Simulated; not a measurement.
# In4Sr2As4, r2SCAN: a self-consistent calculation at fixed positions

Program: an electronic-structure code (development build), plane waves with its own PAW datasets. The cell is strained, with displaced atoms. It was generated, and needn't be a real material.

## Input

Lengths are in Å, energies in eV and positions fractional. Keys for the starting density, mixing and convergence are left out.

```yaml
crystal:
  lattice:
    - [2.088386, 3.708517, -0.024087]
    - [-2.100179, 3.715326, -0.013627]
    - [-0.044867, -0.093393, 18.15446]
  atoms:
    - { symbol: In, position: [0.36059, 0.313623, 0.167693] }
    - { symbol: In, position: [0.602036, 0.691684, 0.669652] }
    - { symbol: In, position: [0.325278, 0.318832, 0.324403] }
    - { symbol: In, position: [0.796135, 0.608918, 0.823698] }
    - { symbol: Sr, position: [0.047406, 0.992569, 0.985616] }
    - { symbol: Sr, position: [0.940919, 0.037089, 0.485372] }
    - { symbol: As, position: [0.350029, 0.3076, 0.617007] }
    - { symbol: As, position: [0.637733, 0.707207, 0.111817] }
    - { symbol: As, position: [0.367707, 0.369028, 0.890665] }
    - { symbol: As, position: [0.593359, 0.743798, 0.382034] }
kpoints:
  mp_grid: { grid: [5, 5, 1], shift: [0.0, 0.5, 0.0] }
magnetization:
  spin_polarized: false
scf:
  occupations: { method: fermi_dirac }
  lower_state_search: "off"
hamiltonian:
  pseudopotentials: { kind: paw }
  xc: r2scan
basis:
  ecutwfc: 500
```

## Result

- Free energy: -49021.9339 eV per cell, -4902.1934 eV per atom (its zero depends on the PAW datasets)
- Energy extrapolated to zero smearing: -49021.9308 eV per cell
- Valence electrons: 132
- k-points at the start of the run: 13
- Spin: not polarised

Electrons near each atom are the smooth valence density's integral over a sphere (radii in Å: In 1.40, Sr 1.40, As 1.40). The spheres may overlap, only waves up to 11 Å⁻¹ are summed, and the values aren't ionic charges.

| Atom | Electrons |
|---|---|
| In 1 | 11.51 |
| In 2 | 11.52 |
| In 3 | 11.56 |
| In 4 | 11.50 |
| Sr 5 | 8.07 |
| Sr 6 | 8.03 |
| As 7 | 14.23 |
| As 8 | 14.22 |
| As 9 | 14.31 |
| As 10 | 14.33 |

Long-wave Fourier components of the smooth valence density, as the integral over the cell of the density times exp(-iG·r), in electrons:

| h k l | d, Å | Re | Im |
|---|---|---|---|
| 0 0 1 | 18.154 | 0.95 | -0.16 |
| 0 0 2 | 9.077 | -1.71 | 1.90 |
| 0 0 3 | 6.051 | 2.96 | -0.11 |
| 0 0 4 | 4.538 | -49.7 | 3.92 |
| 1 1 0 | 3.712 | -27.9 | 2.48 |
| 0 1 0 | 3.653 | -21.3 | 0.09 |
| 1 1 -1 | 3.644 | 2.99 | -0.93 |
| 1 0 0 | 3.643 | -34.8 | -3.18 |
| 0 0 5 | 3.631 | -2.34 | 1.50 |
| 1 1 1 | 3.629 | 0.38 | 5.21 |
| 0 1 -1 | 3.582 | -7.22 | 8.94 |
| 0 1 1 | 3.581 | -5.41 | -6.73 |
| 1 0 -1 | 3.578 | 7.22 | -6.30 |
| 1 0 1 | 3.565 | 0.79 | 6.18 |

This state isn't known to be the ground state.
